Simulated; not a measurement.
# As4Ag2Nd, PBE: a self-consistent calculation at fixed positions

Program: an electronic-structure code (development build), plane waves with its own PAW datasets. The cell is a crystal's, with a point defect. It was generated, and needn't be a real material.

## Input

Lengths are in Å, energies in eV and positions fractional. Keys for the starting density, mixing and convergence are left out.

```yaml
crystal:
  lattice:
    - [3.904513, 0.063124, -0.041634]
    - [0.063745, 3.908137, -0.027156]
    - [-0.108972, -0.070384, 10.408919]
  atoms:
    - { symbol: As, position: [0.300901, 0.221056, 0.185487] }
    - { symbol: As, position: [0.792152, 0.753525, 0.816013] }
    - { symbol: Ag, position: [0.271109, 0.82256, 0.015753] }
    - { symbol: Ag, position: [0.769658, 0.237662, 0.987288] }
    - { symbol: Nd, position: [0.74188, 0.6889, 0.268735] }
    - { symbol: As, position: [0.235851, 0.767015, 0.520369] }
    - { symbol: As, position: [0.769986, 0.262086, 0.503581] }
kpoints:
  mp_grid: { grid: [5, 5, 2], shift: [0.5, 0.0, 0.0] }
magnetization:
  spin_polarized: true
scf:
  occupations: { method: fermi_dirac }
hamiltonian:
  pseudopotentials: { kind: paw }
  xc: pbe
basis:
  ecutwfc: 420
```

## Result

- Free energy: -41936.6743 eV per cell, -5990.9535 eV per atom (its zero depends on the PAW datasets)
- Energy extrapolated to zero smearing: -41936.5656 eV per cell
- Valence electrons: 112
- k-points at the start of the run: 26
- Spin: collinear
- Total spin moment of the cell: about 3.2 μB

Electrons near each atom are the smooth valence density's integral over a sphere (radii in Å: As 1.40, Ag 1.40, Nd 1.40). The spheres may overlap, only waves up to 11 Å⁻¹ are summed, and the values aren't ionic charges. The spin moments are the program's own, from other spheres that don't overlap.

| Atom | Electrons | Spin moment, μB |
|---|---|---|
| As 1 | 14.40 | -0.05 |
| As 2 | 13.71 | 0.01 |
| Ag 3 | 18.33 | -0.01 |
| Ag 4 | 18.25 | -0.01 |
| Nd 5 | 11.67 | 3.01 |
| As 6 | 13.82 | 0.01 |
| As 7 | 13.89 | 0.01 |

Long-wave Fourier components of the smooth valence density, as its integral over the cell times exp(-iG·r), in electrons:

| h k l | d, Å | Re | Im |
|---|---|---|---|
| 0 0 1 | 10.406 | 17.7 | -11.1 |
| 0 0 2 | 5.203 | 29.6 | -1.88 |
| 0 1 0 | 3.906 | 7.11 | 6.47 |
| 1 0 0 | 3.902 | 1.23 | 8.65 |
| 1 0 -1 | 3.679 | 10.3 | -7.73 |
| 0 1 -1 | 3.673 | 20.1 | -3.05 |
| 0 1 1 | 3.641 | -3.45 | -1.06 |
| 1 0 1 | 3.629 | -15.7 | 6.00 |
| 0 0 3 | 3.469 | -12.2 | 11.6 |
| 1 0 -2 | 3.154 | 25.8 | -10.8 |
| 0 1 -2 | 3.144 | 17.9 | -4.78 |
| 0 1 2 | 3.104 | -1.89 | -10.7 |
| 1 0 2 | 3.091 | -19.7 | -1.51 |
| 1 1 0 | 2.806 | 16.8 | -7.77 |

This state isn't known to be the ground state. An open f shell has many self-consistent states, and a run often ends in a higher one.
